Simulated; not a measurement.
# Ba2Mn2As2F2, PBE +U: a self-consistent calculation at fixed positions

Program: an electronic-structure code (development build), plane waves with its own PAW datasets. The cell is a slab in vacuum. It was generated, and needn't be a real material.

## Input

Lengths are in Å, energies in eV and positions fractional. Keys for the starting density, mixing and convergence are left out.

```yaml
crystal:
  lattice:
    - [9.546752, 0.0, 0.0]
    - [-0.168087, -4.362581, 0.0]
    - [0.0, 0.0, 19.31271809]
  atoms:
    - { symbol: Ba, position: [0.335972, 0.26663, 0.44362104] }
    - { symbol: Ba, position: [0.649933, 0.715476, 0.55987552] }
    - { symbol: Mn, position: [0.003909, 0.717728, 0.44031647] }
    - { symbol: Mn, position: [0.997172, 0.171258, 0.55057284] }
    - { symbol: As, position: [0.141616, 0.669563, 0.55065767] }
    - { symbol: As, position: [0.855522, 0.233431, 0.4515728] }
    - { symbol: F, position: [0.478553, 0.716863, 0.44012448] }
    - { symbol: F, position: [0.523959, 0.228153, 0.54821608] }
kpoints:
  mp_grid: { grid: [2, 4, 1], shift: [0.0, 0.5, 0.0] }
magnetization:
  spin_polarized: true
scf:
  occupations: { method: cold, width: 0.1527 }
hamiltonian:
  pseudopotentials: { kind: paw }
  xc: pbe
  hubbard:
    projectors: all-electron-ortho-atomic
    sites: [{ species: Mn, l: d, u_eff: 6.73 }]
efield:
  axis: 3
  dipole_correction: true
basis:
  ecutwfc: 420
```

## Result

- Free energy: -31027.3232 eV per cell, -3878.4154 eV per atom (its zero depends on the PAW datasets)
- Energy extrapolated to zero smearing: -31027.3228 eV per cell
- Valence electrons: 94
- k-points at the start of the run: 4
- Spin: collinear
- Total spin moment of the cell: about 10.0 μB

Electrons near each atom are the smooth valence density's integral over a sphere (radii in Å: Ba 1.40, Mn 1.40, As 1.40, F 0.96). The spheres may overlap, only waves up to 11 Å⁻¹ are summed, and the values aren't ionic charges. The spin moments are the program's own, from other spheres that don't overlap.

| Atom | Electrons | Spin moment, μB |
|---|---|---|
| Ba 1 | 7.36 | 0.01 |
| Ba 2 | 7.34 | 0.01 |
| Mn 3 | 13.92 | 4.45 |
| Mn 4 | 14.03 | 4.29 |
| As 5 | 14.12 | -0.14 |
| As 6 | 14.16 | -0.12 |
| F 7 | 6.69 | 0.00 |
| F 8 | 6.70 | 0.00 |

Long-wave Fourier components of the smooth valence density, as the integral over the cell of the density times exp(-iG·r), in electrons:

| h k l | d, Å | Re | Im |
|---|---|---|---|
| 0 0 1 | 19.313 | -87.4 | -0.90 |
| 0 0 2 | 9.656 | 69.3 | 1.46 |
| 1 0 0 | 9.540 | 23.4 | -0.27 |
| 1 0 1 | 8.553 | -20.8 | -0.15 |
| 1 0 -1 | 8.553 | -23.3 | 0.57 |
| 1 0 2 | 6.786 | 15.4 | 0.51 |
| 1 0 -2 | 6.786 | 21.0 | -0.62 |
| 0 0 3 | 6.438 | -44.1 | -1.40 |
| 1 0 3 | 5.336 | -7.97 | -0.69 |
| 1 0 -3 | 5.336 | -17.2 | 0.35 |
| 0 0 4 | 4.828 | 17.0 | 0.65 |
| 2 0 0 | 4.770 | 27.0 | -0.89 |
| 2 0 1 | 4.631 | -13.1 | 0.03 |
| 2 0 -1 | 4.631 | -37.4 | 1.49 |

This state isn't known to be the ground state.
